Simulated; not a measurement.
# Bi4Ce2Au2, a composed functional: a self-consistent calculation at fixed positions

Program: an electronic-structure code (development build), plane waves with its own PAW datasets. The cell matches entry 1561798 of the Crystallography Open Database, at 0.972 times its volume per atom.

## Input

Lengths are in Å, energies in eV and positions fractional. Keys for the starting density, mixing and convergence are left out.

```yaml
crystal:
  lattice:
    - [4.57555342, 0.0, 0.0]
    - [0.0, 4.57555342, 0.0]
    - [0.0, 0.0, 9.82471073]
  atoms:
    - { symbol: Bi, position: [0.25, 0.25, 0.8189] }
    - { symbol: Bi, position: [0.75, 0.75, 0.1811] }
    - { symbol: Ce, position: [0.75, 0.75, 0.7615] }
    - { symbol: Ce, position: [0.25, 0.25, 0.2385] }
    - { symbol: Bi, position: [0.75, 0.25, 0.5] }
    - { symbol: Bi, position: [0.25, 0.75, 0.5] }
    - { symbol: Au, position: [0.75, 0.25, 0.0] }
    - { symbol: Au, position: [0.25, 0.75, 0.0] }
kpoints:
  mp_grid: { grid: [4, 4, 2], shift: [0.5, 0.5, 0.5] }
magnetization:
  spin_polarized: false
scf:
  occupations: { method: fermi_dirac }
  lower_state_search: "off"
hamiltonian:
  pseudopotentials: { kind: paw }
  xc: { exchange: { pbe: 0.21, rpbe: 0.79 }, correlation: pbesol }
basis:
  ecutwfc: 420
```

## Result

- Free energy: -89247.1788 eV per cell, -11155.8974 eV per atom (its zero depends on the PAW datasets)
- Energy extrapolated to zero smearing: -89246.9884 eV per cell
- Valence electrons: 122
- k-points at the start of the run: 3
- Spin: not polarised

Electrons near each atom are the smooth valence density's integral over a sphere (radii in Å: Bi 1.40, Ce 1.40, Au 1.40). The spheres may overlap, only waves up to 11 Å⁻¹ are summed, and the values aren't ionic charges.

| Atom | Electrons |
|---|---|
| Bi 1 | 12.99 |
| Bi 2 | 12.99 |
| Ce 3 | 9.35 |
| Ce 4 | 9.35 |
| Bi 5 | 12.92 |
| Bi 6 | 12.92 |
| Au 7 | 17.94 |
| Au 8 | 17.94 |

Long-wave Fourier components of the smooth valence density, as the integral over the cell of the density times exp(-iG·r), in electrons:

| h k l | d, Å | Re | Im |
|---|---|---|---|
| 0 0 1 | 9.825 | 21.5 | 0.00 |
| 0 0 2 | 4.912 | 23.5 | 0.00 |
| 0 1 1 | 4.148 | 5.03 | 0.00 |
| 0 1 -1 | 4.148 | -5.03 | 0.00 |
| 1 0 1 | 4.148 | 5.03 | 0.00 |
| 1 0 -1 | 4.148 | -5.03 | 0.00 |
| 0 1 2 | 3.348 | 11.9 | 0.00 |
| 0 1 -2 | 3.348 | -11.9 | 0.00 |
| 1 0 2 | 3.348 | 11.9 | 0.00 |
| 1 0 -2 | 3.348 | -11.9 | 0.00 |
| 0 0 3 | 3.275 | -11.0 | 0.00 |
| 1 1 0 | 3.235 | 14.8 | 0.00 |
| 1 -1 0 | 3.235 | -14.8 | 0.00 |
| 1 1 1 | 3.073 | 0.26 | 0.00 |

This state isn't known to be the ground state. Spin polarisation was switched off, and a magnetic state may lie much lower.
